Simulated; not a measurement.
# Au2Cr2S4, PBE: a self-consistent calculation at fixed positions

Program: an electronic-structure code (development build), plane waves with its own PAW datasets. The cell is strained, with displaced atoms. It was generated, and needn't be a real material.

## Input

Lengths are in Å, energies in eV and positions fractional. Keys for the starting density, mixing and convergence are left out.

```yaml
crystal:
  lattice:
    - [5.195524, 3.015368, 0.046795]
    - [-1.776501, 3.092721, 0.017668]
    - [-1.724251, 1.102985, 7.272914]
  atoms:
    - { symbol: Au, position: [0.438821, 0.754283, 0.492601] }
    - { symbol: Au, position: [0.951532, 0.225645, 0.549383] }
    - { symbol: Cr, position: [0.183257, 0.474827, 0.016996] }
    - { symbol: Cr, position: [0.652567, 0.001544, 0.001421] }
    - { symbol: S, position: [0.466336, 0.589295, 0.812684] }
    - { symbol: S, position: [0.957082, 0.051617, 0.804191] }
    - { symbol: S, position: [0.351679, 0.911315, 0.157789] }
    - { symbol: S, position: [0.862664, 0.388426, 0.177791] }
kpoints:
  mp_grid: { grid: [3, 5, 3], shift: [0.0, 0.5, 0.0] }
magnetization:
  spin_polarized: false
scf:
  occupations: { method: fermi_dirac }
  lower_state_search: "off"
hamiltonian:
  pseudopotentials: { kind: paw }
  xc: pbe
basis:
  ecutwfc: 420
```

## Result

- Free energy: -36661.7156 eV per cell, -4582.7145 eV per atom (its zero depends on the PAW datasets)
- Energy extrapolated to zero smearing: -36661.5313 eV per cell
- Valence electrons: 90
- k-points at the start of the run: 23
- Spin: not polarised

Electrons near each atom are the smooth valence density's integral over a sphere (radii in Å: Au 1.40, Cr 1.40, S 1.32). The spheres may overlap, only waves up to 11 Å⁻¹ are summed, and the values aren't ionic charges.

| Atom | Electrons |
|---|---|
| Au 1 | 17.79 |
| Au 2 | 18.25 |
| Cr 3 | 13.58 |
| Cr 4 | 13.45 |
| S 5 | 5.44 |
| S 6 | 6.32 |
| S 7 | 5.63 |
| S 8 | 5.33 |

Long-wave Fourier components of the smooth valence density, as its integral over the cell times exp(-iG·r), in electrons:

| h k l | d, Å | Re | Im |
|---|---|---|---|
| 0 0 1 | 7.271 | 0.69 | 3.69 |
| 1 0 0 | 5.963 | -1.46 | -2.36 |
| 1 0 -1 | 4.912 | 0.89 | -4.51 |
| 1 0 1 | 4.359 | -4.78 | 4.17 |
| 0 0 2 | 3.635 | 36.5 | -10.3 |
| 0 1 1 | 3.472 | 1.66 | -0.29 |
| 0 1 0 | 3.456 | 3.09 | -1.23 |
| 1 0 -2 | 3.287 | -4.77 | 6.02 |
| 1 1 0 | 3.036 | 3.74 | -12.2 |
| 1 -1 -1 | 3.031 | 3.69 | -12.8 |
| 2 0 0 | 2.981 | 11.8 | 6.34 |
| 1 1 1 | 2.970 | -17.5 | 39.9 |
| 1 0 2 | 2.949 | -3.65 | -11.1 |
| 1 -1 0 | 2.946 | -15.0 | 40.1 |

This state isn't known to be the ground state.
